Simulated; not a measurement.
# Pd8Bi15, PBE: a self-consistent calculation at fixed positions

Program: an electronic-structure code (development build), plane waves with its own PAW datasets. The cell is a crystal's, with a point defect. It was generated, and needn't be a real material.

## Input

Lengths are in Å, energies in eV and positions fractional. Keys for the starting density, mixing and convergence are left out.

```yaml
crystal:
  lattice:
    - [-3.417851, 6.770741, 0.007675]
    - [8.514165, 1.684863, 6.532137]
    - [5.171299, -1.677834, -6.615269]
  atoms:
    - { symbol: Pd, position: [0.010442, 0.994481, 0.00252] }
    - { symbol: Pd, position: [0.991192, 0.240364, 0.257868] }
    - { symbol: Pd, position: [0.992748, 0.499666, 0.493915] }
    - { symbol: Pd, position: [0.990668, 0.751296, 0.744735] }
    - { symbol: Pd, position: [0.516513, 0.62761, 0.633379] }
    - { symbol: Pd, position: [0.495294, 0.878806, 0.877121] }
    - { symbol: Pd, position: [0.495766, 0.125679, 0.132064] }
    - { symbol: Pd, position: [0.489428, 0.373679, 0.374794] }
    - { symbol: Bi, position: [0.320065, 0.092029, 0.379732] }
    - { symbol: Bi, position: [0.309873, 0.356335, 0.614795] }
    - { symbol: Bi, position: [0.323605, 0.600192, 0.866151] }
    - { symbol: Bi, position: [0.310647, 0.849564, 0.119799] }
    - { symbol: Bi, position: [0.821001, 0.972799, 0.256469] }
    - { symbol: Bi, position: [0.821198, 0.236276, 0.502987] }
    - { symbol: Bi, position: [0.808842, 0.474701, 0.747776] }
    - { symbol: Bi, position: [0.175984, 0.518034, 0.254685] }
    - { symbol: Bi, position: [0.176811, 0.779226, 0.503212] }
    - { symbol: Bi, position: [0.182895, 0.028543, 0.754192] }
    - { symbol: Bi, position: [0.182374, 0.270647, 0.007964] }
    - { symbol: Bi, position: [0.691201, 0.149057, 0.879597] }
    - { symbol: Bi, position: [0.676717, 0.392219, 0.109181] }
    - { symbol: Bi, position: [0.67863, 0.655078, 0.375484] }
    - { symbol: Bi, position: [0.693609, 0.900467, 0.627499] }
kpoints:
  mp_grid: { grid: [3, 2, 3], shift: [0.0, 0.5, 0.0] }
magnetization:
  spin_polarized: false
scf:
  occupations: { method: fermi_dirac }
  lower_state_search: "off"
hamiltonian:
  pseudopotentials: { kind: paw }
  xc: pbe
basis:
  ecutwfc: 420
```

## Result

- Free energy: -241735.4218 eV per cell, -10510.2357 eV per atom (its zero depends on the PAW datasets)
- Energy extrapolated to zero smearing: -241735.2866 eV per cell
- Valence electrons: 369
- k-points at the start of the run: 9
- Spin: not polarised

Electrons near each atom are the smooth valence density's integral over a sphere (radii in Å: Pd 1.40, Bi 1.40). The spheres may overlap, only waves up to 11 Å⁻¹ are summed, and the values aren't ionic charges.

| Atom | Electrons |
|---|---|
| Pd 1 | 17.18 |
| Pd 2 | 17.23 |
| Pd 3 | 17.21 |
| Pd 4 | 17.17 |
| Pd 5 | 17.17 |
| Pd 6 | 17.15 |
| Pd 7 | 17.20 |
| Pd 8 | 17.20 |
| Bi 9 | 12.76 |
| Bi 10 | 12.80 |
| Bi 11 | 12.74 |
| Bi 12 | 12.76 |
| Bi 13 | 12.75 |
| Bi 14 | 12.78 |
| Bi 15 | 12.76 |
| Bi 16 | 12.76 |
| Bi 17 | 12.75 |
| Bi 18 | 12.77 |
| Bi 19 | 12.77 |
| Bi 20 | 12.76 |
| Bi 21 | 12.75 |
| Bi 22 | 12.76 |
| Bi 23 | 12.77 |

Long-wave Fourier components of the smooth valence density, as its integral over the cell times exp(-iG·r), in electrons:

| h k l | d, Å | Re | Im |
|---|---|---|---|
| 0 1 0 | 10.514 | 4.34 | -13.8 |
| 0 0 1 | 7.586 | -15.0 | 0.28 |
| 1 0 -1 | 6.747 | -4.62 | -11.8 |
| 0 1 -1 | 6.587 | 104 | -10.1 |
| 1 0 0 | 6.565 | -3.28 | -9.84 |
| 1 -1 0 | 6.326 | -6.14 | 3.26 |
| 1 -1 -1 | 6.071 | -12.3 | 2.49 |
| 0 1 1 | 5.793 | 0.79 | -14.0 |
| 1 1 -1 | 5.353 | 12.1 | -6.25 |
| 0 2 0 | 5.257 | 11.0 | 6.76 |
| 1 1 0 | 5.032 | 11.1 | -5.87 |
| 1 -2 0 | 4.721 | 4.47 | 1.69 |
| 0 2 -1 | 4.622 | 10.1 | 1.24 |
| 1 -2 -1 | 4.455 | 8.62 | 11.0 |

This state isn't known to be the ground state.
